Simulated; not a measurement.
# ZrNi2, PBE: a self-consistent calculation at fixed positions

Program: an electronic-structure code (development build), plane waves with its own PAW datasets. The cell is a known structure type with other elements put in, at an estimated volume. It was generated, and needn't be a real material.

## Input

Lengths are in Å, energies in eV and positions fractional. Keys for the starting density, mixing and convergence are left out.

```yaml
crystal:
  lattice:
    - [0.0, 0.0, 3.702252]
    - [2.669502, 0.0, 0.0]
    - [1.334751, 3.985475, -1.851126]
  atoms:
    - { symbol: Zr, position: [0.0, 0.0, 0.0] }
    - { symbol: Ni, position: [0.334, 0.666, 0.668] }
    - { symbol: Ni, position: [0.666, 0.334, 0.332] }
kpoints:
  mp_grid: { grid: [5, 7, 5], shift: [0.0, 0.0, 0.0] }
magnetization:
  spin_polarized: false
scf:
  occupations: { method: fermi_dirac }
  lower_state_search: "off"
hamiltonian:
  pseudopotentials: { kind: paw }
  xc: pbe
basis:
  ecutwfc: 420
```

## Result

- Free energy: -15863.9497 eV per cell, -5287.9832 eV per atom (its zero depends on the PAW datasets)
- Energy extrapolated to zero smearing: -15863.9135 eV per cell
- Valence electrons: 48
- k-points at the start of the run: 54
- Spin: not polarised

Electrons near each atom are the smooth valence density's integral over a sphere (radii in Å: Zr 1.40, Ni 1.38). The spheres may overlap, only waves up to 11 Å⁻¹ are summed, and the values aren't ionic charges.

| Atom | Electrons |
|---|---|
| Zr 1 | 10.60 |
| Ni 2 | 17.92 |
| Ni 3 | 17.92 |

Long-wave Fourier components of the smooth valence density, as its integral over the cell times exp(-iG·r), in electrons:

| h k l | d, Å | Re | Im |
|---|---|---|---|
| 0 0 1 | 3.986 | -7.14 | 0.00 |
| 1 0 0 | 3.358 | -7.72 | 0.00 |
| 1 0 -1 | 3.358 | -7.72 | 0.00 |
| 0 1 0 | 2.531 | -7.77 | 0.00 |
| 0 1 1 | 2.531 | -7.77 | 0.00 |
| 1 1 0 | 2.165 | 25.9 | 0.00 |
| 1 -1 -1 | 2.165 | 25.9 | 0.00 |
| 1 0 1 | 2.159 | 25.8 | 0.00 |
| 1 0 -2 | 2.159 | 25.8 | 0.00 |
| 0 0 2 | 1.993 | -7.60 | 0.00 |
| 1 1 1 | 1.903 | -7.01 | 0.00 |
| 1 1 -1 | 1.903 | -7.01 | 0.00 |
| 1 -1 0 | 1.903 | -7.01 | 0.00 |
| 1 -1 -2 | 1.903 | -7.01 | 0.00 |

This state isn't known to be the ground state.
